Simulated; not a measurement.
# Pd4Ce2In2, PBE: a self-consistent calculation at fixed positions

Program: an electronic-structure code (development build), plane waves with its own PAW datasets. The cell is strained, with displaced atoms. It was generated, and needn't be a real material.

## Input

Lengths are in Å, energies in eV and positions fractional. Keys for the starting density, mixing and convergence are left out.

```yaml
crystal:
  lattice:
    - [2.348113, 4.097168, 0.059314]
    - [-2.436582, 4.148246, 0.050926]
    - [0.016674, 0.126512, 9.183884]
  atoms:
    - { symbol: Pd, position: [0.340818, 0.329157, 0.567381] }
    - { symbol: Pd, position: [0.695745, 0.673542, 0.069075] }
    - { symbol: Pd, position: [0.362545, 0.28105, 0.925305] }
    - { symbol: Pd, position: [0.668857, 0.652422, 0.417758] }
    - { symbol: Ce, position: [0.271671, 0.388193, 0.239207] }
    - { symbol: Ce, position: [0.696908, 0.656687, 0.741609] }
    - { symbol: In, position: [0.013409, 0.971802, 0.01331] }
    - { symbol: In, position: [0.994612, 0.969969, 0.494] }
kpoints:
  mp_grid: { grid: [5, 4, 2], shift: [0.5, 0.5, 0.0] }
magnetization:
  spin_polarized: false
scf:
  occupations: { method: fermi_dirac }
  lower_state_search: "off"
hamiltonian:
  pseudopotentials: { kind: paw }
  xc: pbe
basis:
  ecutwfc: 420
```

## Result

- Free energy: -52243.4887 eV per cell, -6530.4361 eV per atom (its zero depends on the PAW datasets)
- Energy extrapolated to zero smearing: -52243.2232 eV per cell
- Valence electrons: 122
- k-points at the start of the run: 20
- Spin: not polarised

Electrons near each atom are the smooth valence density's integral over a sphere (radii in Å: Pd 1.40, Ce 1.40, In 1.40). The spheres may overlap, only waves up to 11 Å⁻¹ are summed, and the values aren't ionic charges.

| Atom | Electrons |
|---|---|
| Pd 1 | 17.26 |
| Pd 2 | 17.34 |
| Pd 3 | 17.26 |
| Pd 4 | 17.27 |
| Ce 5 | 9.32 |
| Ce 6 | 9.26 |
| In 7 | 11.57 |
| In 8 | 11.54 |

Long-wave Fourier components of the smooth valence density, as its integral over the cell times exp(-iG·r), in electrons:

| h k l | d, Å | Re | Im |
|---|---|---|---|
| 0 0 1 | 9.181 | 0.43 | -2.35 |
| 0 0 2 | 4.591 | 40.5 | -0.49 |
| 0 1 0 | 4.176 | -14.9 | 2.55 |
| 1 1 0 | 4.121 | -20.7 | 3.73 |
| 1 0 0 | 4.099 | -12.8 | 2.22 |
| 0 1 1 | 3.817 | 17.0 | 2.51 |
| 1 1 1 | 3.798 | -14.2 | -1.46 |
| 0 1 -1 | 3.787 | -7.92 | -3.29 |
| 1 0 1 | 3.767 | 8.89 | -3.42 |
| 1 1 -1 | 3.722 | 4.87 | 0.96 |
| 1 0 -1 | 3.720 | -7.99 | 4.80 |
| 1 1 2 | 3.109 | 7.54 | 3.57 |
| 0 1 2 | 3.105 | 10.6 | 0.67 |
| 1 0 2 | 3.084 | 2.26 | -3.43 |

This state isn't known to be the ground state.
